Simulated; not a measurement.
# I4In2Zn2, PBE: a self-consistent calculation at fixed positions

Program: an electronic-structure code (development build), plane waves with its own PAW datasets. The cell is a known structure type with other elements put in, then strained and with its atoms displaced. It was generated, and needn't be a real material.

## Input

Lengths are in Å, energies in eV and positions fractional. Keys for the starting density, mixing and convergence are left out.

```yaml
crystal:
  lattice:
    - [0.160274, 6.332834, 0.029741]
    - [6.549113, 0.160274, -0.304997]
    - [3.653691, 3.217398, -6.685145]
  atoms:
    - { symbol: I, position: [0.402787, 0.361377, 0.736276] }
    - { symbol: I, position: [0.581168, 0.109878, 0.26943] }
    - { symbol: I, position: [0.866591, 0.884721, 0.753837] }
    - { symbol: I, position: [0.128198, 0.60407, 0.291691] }
    - { symbol: In, position: [0.471372, 0.519048, 0.998921] }
    - { symbol: In, position: [0.226365, 0.786345, 0.496609] }
    - { symbol: Zn, position: [0.969746, 0.022628, 0.968328] }
    - { symbol: Zn, position: [0.761498, 0.256594, 0.477094] }
kpoints:
  mp_grid: { grid: [3, 3, 3], shift: [0.0, 0.5, 0.0] }
magnetization:
  spin_polarized: false
scf:
  occupations: { method: fermi_dirac }
  lower_state_search: "off"
hamiltonian:
  pseudopotentials: { kind: paw }
  xc: pbe
basis:
  ecutwfc: 420
```

## Result

- Free energy: -47881.9400 eV per cell, -5985.2425 eV per atom (its zero depends on the PAW datasets)
- Energy extrapolated to zero smearing: -47881.8738 eV per cell
- Valence electrons: 118
- k-points at the start of the run: 14
- Spin: not polarised

Electrons near each atom are the smooth valence density's integral over a sphere (radii in Å: I 1.40, In 1.40, Zn 1.40). The spheres may overlap, only waves up to 11 Å⁻¹ are summed, and the values aren't ionic charges.

| Atom | Electrons |
|---|---|
| I 1 | 15.10 |
| I 2 | 15.21 |
| I 3 | 15.21 |
| I 4 | 15.17 |
| In 5 | 11.55 |
| In 6 | 11.66 |
| Zn 7 | 11.09 |
| Zn 8 | 11.14 |

Long-wave Fourier components of the smooth valence density, as its integral over the cell times exp(-iG·r), in electrons:

| h k l | d, Å | Re | Im |
|---|---|---|---|
| 0 0 1 | 6.526 | -6.69 | 1.00 |
| 0 1 1 | 6.063 | 0.03 | 3.35 |
| 1 0 0 | 5.721 | -2.58 | -0.99 |
| 1 0 1 | 5.665 | -7.13 | 5.53 |
| 0 1 0 | 5.630 | 2.93 | -2.22 |
| 1 1 1 | 4.660 | -0.76 | 5.18 |
| 1 -1 0 | 4.431 | -0.38 | 0.63 |
| 1 1 2 | 3.899 | 33.2 | -41.4 |
| 1 -1 -1 | 3.794 | 38.1 | -41.2 |
| 0 1 2 | 3.784 | -1.65 | 4.43 |
| 1 1 0 | 3.695 | 31.7 | 45.6 |
| 1 0 -1 | 3.606 | 2.20 | -0.22 |
| 1 0 2 | 3.564 | 4.56 | 7.08 |
| 1 -1 1 | 3.550 | 38.0 | 56.5 |

This state isn't known to be the ground state.
